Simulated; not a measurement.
# Cs2PtCl6, PBE: a self-consistent calculation at fixed positions

Program: an electronic-structure code (development build), plane waves with its own PAW datasets. The cell is strained, with displaced atoms. It was generated, and needn't be a real material.

## Input

Lengths are in Å, energies in eV and positions fractional. Keys for the starting density, mixing and convergence are left out.

```yaml
crystal:
  lattice:
    - [0.134515, 4.99055, 5.029408]
    - [5.103817, 0.133018, 5.030905]
    - [5.027533, 4.915764, 0.209302]
  atoms:
    - { symbol: Cs, position: [0.255897, 0.246791, 0.26525] }
    - { symbol: Cs, position: [0.756657, 0.746363, 0.748481] }
    - { symbol: Pt, position: [0.999557, 0.998853, 0.004127] }
    - { symbol: Cl, position: [0.761045, 0.227462, 0.258589] }
    - { symbol: Cl, position: [0.245418, 0.756045, 0.236884] }
    - { symbol: Cl, position: [0.245423, 0.730059, 0.771755] }
    - { symbol: Cl, position: [0.761132, 0.238293, 0.763371] }
    - { symbol: Cl, position: [0.242554, 0.247268, 0.745804] }
    - { symbol: Cl, position: [0.764904, 0.746337, 0.242905] }
kpoints:
  mp_grid: { grid: [3, 3, 3], shift: [0.0, 0.0, 0.5] }
magnetization:
  spin_polarized: false
scf:
  occupations: { method: fermi_dirac }
  lower_state_search: "off"
hamiltonian:
  pseudopotentials: { kind: paw }
  xc: pbe
basis:
  ecutwfc: 420
```

## Result

- Free energy: -30352.2081 eV per cell, -3372.4676 eV per atom (its zero depends on the PAW datasets)
- Energy extrapolated to zero smearing: -30352.2074 eV per cell
- Valence electrons: 78
- k-points at the start of the run: 14
- Spin: not polarised

Electrons near each atom are the smooth valence density's integral over a sphere (radii in Å: Cs 1.40, Pt 1.40, Cl 1.28). The spheres may overlap, only waves up to 11 Å⁻¹ are summed, and the values aren't ionic charges.

| Atom | Electrons |
|---|---|
| Cs 1 | 6.72 |
| Cs 2 | 6.71 |
| Pt 3 | 16.92 |
| Cl 4 | 6.18 |
| Cl 5 | 6.23 |
| Cl 6 | 6.15 |
| Cl 7 | 6.23 |
| Cl 8 | 6.19 |
| Cl 9 | 6.19 |

Long-wave Fourier components of the smooth valence density, as the integral over the cell of the density times exp(-iG·r), in electrons:

| h k l | d, Å | Re | Im |
|---|---|---|---|
| 1 1 1 | 5.883 | 17.7 | -0.25 |
| 1 0 0 | 5.676 | 17.3 | -0.02 |
| 0 1 0 | 5.673 | 16.0 | 0.16 |
| 0 0 1 | 5.559 | 16.1 | -0.39 |
| 0 1 1 | 4.995 | 13.8 | 0.34 |
| 1 1 0 | 4.919 | 13.7 | 1.58 |
| 1 0 1 | 4.883 | 13.8 | -0.27 |
| 1 2 1 | 3.581 | 11.7 | -2.08 |
| 2 1 1 | 3.541 | 11.6 | -0.85 |
| 1 1 2 | 3.510 | 11.4 | -0.07 |
| 1 -1 0 | 3.474 | 11.4 | 0.73 |
| 1 0 -1 | 3.433 | 11.2 | 0.08 |
| 0 1 -1 | 3.395 | 10.8 | 2.68 |
| 1 2 2 | 3.058 | 11.0 | -0.30 |

This state isn't known to be the ground state.
